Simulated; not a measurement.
# InKS2, a composed functional: a self-consistent calculation at fixed positions

Program: an electronic-structure code (development build), plane waves with its own PAW datasets. The cell is a known structure type with other elements put in, at an estimated volume. It was generated, and needn't be a real material.

## Input

Lengths are in Å, energies in eV and positions fractional. Keys for the starting density, mixing and convergence are left out.

```yaml
crystal:
  lattice:
    - [4.071263, 0.0, 0.0]
    - [-2.035632, 3.525821, 0.0]
    - [-2.035632, 1.175271, 7.328641]
  atoms:
    - { symbol: In, position: [0.5, 0.5, 0.5] }
    - { symbol: K, position: [0.0, 0.0, 0.0] }
    - { symbol: S, position: [0.23852, 0.76148, 0.71556] }
    - { symbol: S, position: [0.76148, 0.23852, 0.28444] }
kpoints:
  mp_grid: { grid: [5, 5, 3], shift: [0.5, 0.5, 0.5] }
magnetization:
  spin_polarized: false
scf:
  occupations: { method: fermi_dirac }
  lower_state_search: "off"
hamiltonian:
  pseudopotentials: { kind: paw }
  xc: { exchange: { slater: 0.71, rpw86: 0.29 }, correlation: pbe }
basis:
  ecutwfc: 420
```

## Result

- Free energy: -8716.8099 eV per cell, -2179.2025 eV per atom (its zero depends on the PAW datasets)
- Energy extrapolated to zero smearing: -8716.8098 eV per cell
- Valence electrons: 34
- k-points at the start of the run: 24
- Spin: not polarised

Electrons near each atom are the smooth valence density's integral over a sphere (radii in Å: In 1.40, K 1.40, S 1.32). The spheres may overlap, only waves up to 11 Å⁻¹ are summed, and the values aren't ionic charges.

| Atom | Electrons |
|---|---|
| In 1 | 11.17 |
| K 2 | 7.85 |
| S 3 | 5.14 |
| S 4 | 5.14 |

Long-wave Fourier components of the smooth valence density, as the integral over the cell of the density times exp(-iG·r), in electrons:

| h k l | d, Å | Re | Im |
|---|---|---|---|
| 0 0 1 | 7.329 | -5.95 | 0.00 |
| 0 0 2 | 3.664 | 8.21 | 0.00 |
| 1 -1 -1 | 3.481 | -2.22 | 0.00 |
| 0 1 0 | 3.481 | -2.22 | 0.00 |
| 1 0 0 | 3.481 | -2.22 | 0.00 |
| 1 -1 0 | 3.357 | 7.53 | 0.00 |
| 0 1 1 | 3.357 | 7.53 | 0.00 |
| 1 0 -1 | 3.357 | 7.53 | 0.00 |
| 0 1 -1 | 2.968 | 17.3 | 0.00 |
| 1 0 1 | 2.968 | 17.3 | 0.00 |
| 1 -1 -2 | 2.968 | 17.3 | 0.00 |
| 0 1 2 | 2.751 | -0.75 | 0.00 |
| 1 0 -2 | 2.751 | -0.75 | 0.00 |
| 1 -1 1 | 2.751 | -0.75 | 0.00 |

This state isn't known to be the ground state.
